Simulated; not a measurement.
# HgCu2I4, LDA: a self-consistent calculation at fixed positions

Program: an electronic-structure code (development build), plane waves with its own PAW datasets. The cell is strained, with displaced atoms. It was generated, and needn't be a real material. It carries a charge of -1 e.

## Input

Lengths are in Å, energies in eV and positions fractional. Keys for the starting density, mixing and convergence are left out.

```yaml
crystal:
  lattice:
    - [6.246512, -0.014157, -0.004961]
    - [-0.014157, 6.007205, 0.008125]
    - [-0.005005, 0.008199, 6.523366]
  atoms:
    - { symbol: Hg, position: [0.004082, 0.996536, 0.99128] }
    - { symbol: Cu, position: [0.998143, 0.491048, 0.502648] }
    - { symbol: Cu, position: [0.502586, 0.998065, 0.491612] }
    - { symbol: I, position: [0.25836, 0.258607, 0.28508] }
    - { symbol: I, position: [0.248109, 0.754542, 0.732961] }
    - { symbol: I, position: [0.741662, 0.7538, 0.26911] }
    - { symbol: I, position: [0.739592, 0.265698, 0.736617] }
kpoints:
  mp_grid: { grid: [3, 3, 3], shift: [0.0, 0.0, 0.0] }
magnetization:
  spin_polarized: false
scf:
  occupations: { method: tetrahedron }
  lower_state_search: "off"
hamiltonian:
  pseudopotentials: { kind: paw }
  xc: lda
total_charge: -1
basis:
  ecutwfc: 420
```

## Result

- Free energy: -56051.0396 eV per cell, -8007.2914 eV per atom (its zero depends on the PAW datasets)
- Valence electrons: 127
- k-points at the start of the run: 14
- Spin: not polarised

Electrons near each atom are the smooth valence density's integral over a sphere (radii in Å: Hg 1.40, Cu 1.40, I 1.40). The spheres may overlap, only waves up to 11 Å⁻¹ are summed, and the values aren't ionic charges.

| Atom | Electrons |
|---|---|
| Hg 1 | 18.71 |
| Cu 2 | 18.48 |
| Cu 3 | 18.51 |
| I 4 | 15.19 |
| I 5 | 15.17 |
| I 6 | 15.17 |
| I 7 | 15.16 |

Long-wave Fourier components of the smooth valence density, as the integral over the cell of the density times exp(-iG·r), in electrons:

| h k l | d, Å | Re | Im |
|---|---|---|---|
| 0 0 1 | 6.523 | -25.7 | 0.66 |
| 1 0 0 | 6.247 | 15.3 | 0.01 |
| 0 1 0 | 6.007 | 16.1 | -0.33 |
| 1 0 -1 | 4.515 | 15.9 | -1.96 |
| 1 0 1 | 4.508 | 16.4 | 3.42 |
| 0 1 1 | 4.425 | 16.2 | 1.23 |
| 0 1 -1 | 4.413 | 15.7 | 2.89 |
| 1 -1 0 | 4.340 | -17.1 | -1.14 |
| 1 1 0 | 4.320 | -17.1 | -0.77 |
| 1 -1 -1 | 3.618 | 40.6 | 42.9 |
| 1 -1 1 | 3.608 | 47.1 | -46.2 |
| 1 1 1 | 3.603 | 48.7 | 48.0 |
| 1 1 -1 | 3.600 | 45.7 | -46.5 |
| 0 0 2 | 3.262 | 1.86 | 5.63 |

This state isn't known to be the ground state.
